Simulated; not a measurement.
# C6Mo4Ho4, a composed functional: a self-consistent calculation at fixed positions

Program: an electronic-structure code (development build), plane waves with its own PAW datasets. The cell is strained, with displaced atoms. It was generated, and needn't be a real material.

## Input

Lengths are in Å, energies in eV and positions fractional. Keys for the starting density, mixing and convergence are left out.

```yaml
crystal:
  lattice:
    - [0.020053, 6.707254, -0.002471]
    - [5.857649, -1.659275, 0.02579]
    - [2.081144, 0.008253, -5.28891]
  atoms:
    - { symbol: C, position: [0.341396, 0.489055, 0.745699] }
    - { symbol: C, position: [0.857736, 0.448212, 0.75334] }
    - { symbol: C, position: [0.135764, 0.45486, 0.239616] }
    - { symbol: C, position: [0.621, 0.487418, 0.283812] }
    - { symbol: C, position: [0.973616, 0.002767, 0.039049] }
    - { symbol: C, position: [0.484081, 0.975831, 0.984904] }
    - { symbol: Mo, position: [0.062779, 0.330077, 0.646056] }
    - { symbol: Mo, position: [0.585531, 0.291102, 0.725008] }
    - { symbol: Mo, position: [0.382659, 0.727029, 0.316737] }
    - { symbol: Mo, position: [0.890912, 0.701507, 0.365619] }
    - { symbol: Ho, position: [0.204367, 0.786329, 0.820812] }
    - { symbol: Ho, position: [0.730793, 0.779016, 0.852711] }
    - { symbol: Ho, position: [0.30283, 0.210667, 0.238456] }
    - { symbol: Ho, position: [0.814182, 0.220534, 0.187016] }
kpoints:
  mp_grid: { grid: [3, 4, 4], shift: [0.5, 0.0, 0.5] }
magnetization:
  spin_polarized: false
scf:
  occupations: { method: fermi_dirac, width: 0.0156 }
  lower_state_search: "off"
hamiltonian:
  pseudopotentials: { kind: paw }
  xc: { exchange: { slater: 0.85, rpbe: 0.15 }, correlation: pbe }
basis:
  ecutwfc: 420
```

## Result

- Free energy: -64988.6418 eV per cell, -4642.0458 eV per atom (its zero depends on the PAW datasets)
- Energy extrapolated to zero smearing: -64988.5811 eV per cell
- Valence electrons: 164
- k-points at the start of the run: 24
- Spin: not polarised

Electrons near each atom are the smooth valence density's integral over a sphere (radii in Å: C 1.06, Mo 1.40, Ho 1.40). The spheres may overlap, only waves up to 11 Å⁻¹ are summed, and the values aren't ionic charges.

| Atom | Electrons |
|---|---|
| C 1 | 3.65 |
| C 2 | 4.23 |
| C 3 | 3.81 |
| C 4 | 3.65 |
| C 5 | 3.70 |
| C 6 | 4.02 |
| Mo 7 | 13.12 |
| Mo 8 | 13.22 |
| Mo 9 | 12.84 |
| Mo 10 | 12.87 |
| Ho 11 | 19.16 |
| Ho 12 | 19.12 |
| Ho 13 | 19.24 |
| Ho 14 | 19.25 |

Long-wave Fourier components of the smooth valence density, as the integral over the cell of the density times exp(-iG·r), in electrons:

| h k l | d, Å | Re | Im |
|---|---|---|---|
| 1 0 0 | 6.422 | 5.53 | 1.01 |
| 0 1 0 | 5.465 | -5.09 | -0.85 |
| 0 0 1 | 5.298 | 12.1 | -3.06 |
| 1 -1 0 | 4.922 | -4.78 | -1.72 |
| 0 1 1 | 4.762 | -7.28 | 1.60 |
| 1 0 1 | 4.320 | -6.84 | 8.72 |
| 1 -1 -1 | 4.146 | -5.75 | 7.11 |
| 1 0 -1 | 3.887 | 0.75 | 6.07 |
| 1 1 0 | 3.671 | -1.26 | -1.00 |
| 1 1 1 | 3.569 | 0.38 | 3.98 |
| 0 1 -1 | 3.259 | 38.0 | 9.09 |
| 1 -1 1 | 3.234 | 3.44 | -2.90 |
| 2 0 0 | 3.211 | -31.6 | 12.1 |
| 2 -1 0 | 3.201 | -8.95 | 15.0 |

This state isn't known to be the ground state. Spin polarisation was switched off, and a magnetic state may lie much lower.
